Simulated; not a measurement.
# Th2Sb2, PBE: a self-consistent calculation at fixed positions

Program: an electronic-structure code (development build), plane waves with its own PAW datasets. The cell is strained, with displaced atoms. It was generated, and needn't be a real material.

## Input

Lengths are in Å, energies in eV and positions fractional. Keys for the starting density, mixing and convergence are left out.

```yaml
crystal:
  lattice:
    - [-3.057715, 6.222191, 3.335794]
    - [3.160639, 0.135332, 3.168054]
    - [3.288586, 3.222838, 0.007386]
  atoms:
    - { symbol: Th, position: [0.99685, 0.062114, 0.052557] }
    - { symbol: Th, position: [0.539123, 0.446484, 0.957022] }
    - { symbol: Sb, position: [0.285556, 0.790723, 0.515367] }
    - { symbol: Sb, position: [0.742184, 0.224509, 0.542432] }
kpoints:
  mp_grid: { grid: [3, 5, 5], shift: [0.0, 0.0, 0.0] }
magnetization:
  spin_polarized: false
scf:
  occupations: { method: fermi_dirac }
  lower_state_search: "off"
hamiltonian:
  pseudopotentials: { kind: paw }
  xc: pbe
basis:
  ecutwfc: 420
```

## Result

- Free energy: -39438.3023 eV per cell, -9859.5756 eV per atom (its zero depends on the PAW datasets)
- Energy extrapolated to zero smearing: -39438.2521 eV per cell
- Valence electrons: 54
- k-points at the start of the run: 38
- Spin: not polarised

Electrons near each atom are the smooth valence density's integral over a sphere (radii in Å: Th 1.40, Sb 1.40). The spheres may overlap, only waves up to 11 Å⁻¹ are summed, and the values aren't ionic charges.

| Atom | Electrons |
|---|---|
| Th 1 | 8.49 |
| Th 2 | 8.67 |
| Sb 3 | 13.32 |
| Sb 4 | 13.53 |

Long-wave Fourier components of the smooth valence density, as its integral over the cell times exp(-iG·r), in electrons:

| h k l | d, Å | Re | Im |
|---|---|---|---|
| 1 0 0 | 7.326 | -3.41 | 2.88 |
| 0 1 1 | 3.892 | -3.03 | -6.70 |
| 1 0 1 | 3.825 | 0.72 | -2.19 |
| 0 1 0 | 3.779 | 4.22 | -4.26 |
| 1 1 1 | 3.746 | -9.95 | 4.77 |
| 0 0 1 | 3.732 | -10.1 | 3.49 |
| 2 0 0 | 3.663 | -9.66 | 1.16 |
| 1 -1 0 | 3.536 | -11.3 | -0.01 |
| 1 1 0 | 3.204 | 25.8 | -3.52 |
| 1 -1 -1 | 3.194 | 24.4 | 2.29 |
| 2 0 1 | 3.128 | 24.8 | -8.35 |
| 1 0 -1 | 2.981 | 4.13 | 3.53 |
| 2 1 1 | 2.964 | 5.40 | -5.52 |
| 2 -1 0 | 2.804 | 1.82 | 3.64 |

This state isn't known to be the ground state.
